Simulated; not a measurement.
# Dy4Te4, PBE: a self-consistent calculation at fixed positions

Program: an electronic-structure code (development build), plane waves with its own PAW datasets. The cell is strained, with displaced atoms. It was generated, and needn't be a real material.

## Input

Lengths are in Å, energies in eV and positions fractional. Keys for the starting density, mixing and convergence are left out.

```yaml
crystal:
  lattice:
    - [-3.043777, 0.013305, 2.995833]
    - [3.030912, -5.870529, 2.956357]
    - [2.924082, 5.790309, 2.902748]
  atoms:
    - { symbol: Dy, position: [0.978734, 0.002619, 0.02859] }
    - { symbol: Dy, position: [0.979961, 0.516894, 0.492002] }
    - { symbol: Dy, position: [0.481859, 0.982777, 0.508211] }
    - { symbol: Dy, position: [0.51686, 0.501595, 0.999495] }
    - { symbol: Te, position: [0.060505, 0.267728, 0.778833] }
    - { symbol: Te, position: [0.002901, 0.76697, 0.257063] }
    - { symbol: Te, position: [0.481625, 0.243979, 0.243949] }
    - { symbol: Te, position: [0.469887, 0.727556, 0.7368] }
kpoints:
  mp_grid: { grid: [4, 3, 3], shift: [0.0, 0.0, 0.0] }
magnetization:
  spin_polarized: false
scf:
  occupations: { method: fermi_dirac }
  lower_state_search: "off"
hamiltonian:
  pseudopotentials: { kind: paw }
  xc: pbe
basis:
  ecutwfc: 420
```

## Result

- Free energy: -70337.5797 eV per cell, -8792.1975 eV per atom (its zero depends on the PAW datasets)
- Energy extrapolated to zero smearing: -70336.0875 eV per cell
- Valence electrons: 144
- k-points at the start of the run: 19
- Spin: not polarised

Electrons near each atom are the smooth valence density's integral over a sphere (radii in Å: Dy 1.40, Te 1.40). The spheres may overlap, only waves up to 11 Å⁻¹ are summed, and the values aren't ionic charges.

| Atom | Electrons |
|---|---|
| Dy 1 | 18.10 |
| Dy 2 | 18.08 |
| Dy 3 | 18.06 |
| Dy 4 | 18.12 |
| Te 5 | 14.37 |
| Te 6 | 14.48 |
| Te 7 | 14.39 |
| Te 8 | 14.42 |

Long-wave Fourier components of the smooth valence density, as its integral over the cell times exp(-iG·r), in electrons:

| h k l | d, Å | Re | Im |
|---|---|---|---|
| 0 1 0 | 6.852 | -1.54 | 3.60 |
| 0 0 1 | 6.729 | 1.05 | -3.37 |
| 0 1 -1 | 5.830 | -0.19 | -1.73 |
| 1 0 0 | 4.270 | -0.64 | -4.49 |
| 0 1 1 | 4.176 | -0.61 | -13.5 |
| 1 -1 0 | 3.651 | 4.40 | -2.96 |
| 1 0 -1 | 3.621 | -3.55 | 7.46 |
| 1 1 0 | 3.597 | -1.74 | -1.76 |
| 1 0 1 | 3.590 | 6.64 | -2.18 |
| 0 2 -1 | 3.550 | -2.23 | 1.63 |
| 0 1 -2 | 3.498 | -3.56 | 10.5 |
| 1 -1 1 | 3.455 | 13.9 | 3.09 |
| 1 1 -1 | 3.435 | 13.0 | 6.04 |
| 0 2 0 | 3.426 | 13.6 | 0.15 |

This state isn't known to be the ground state.
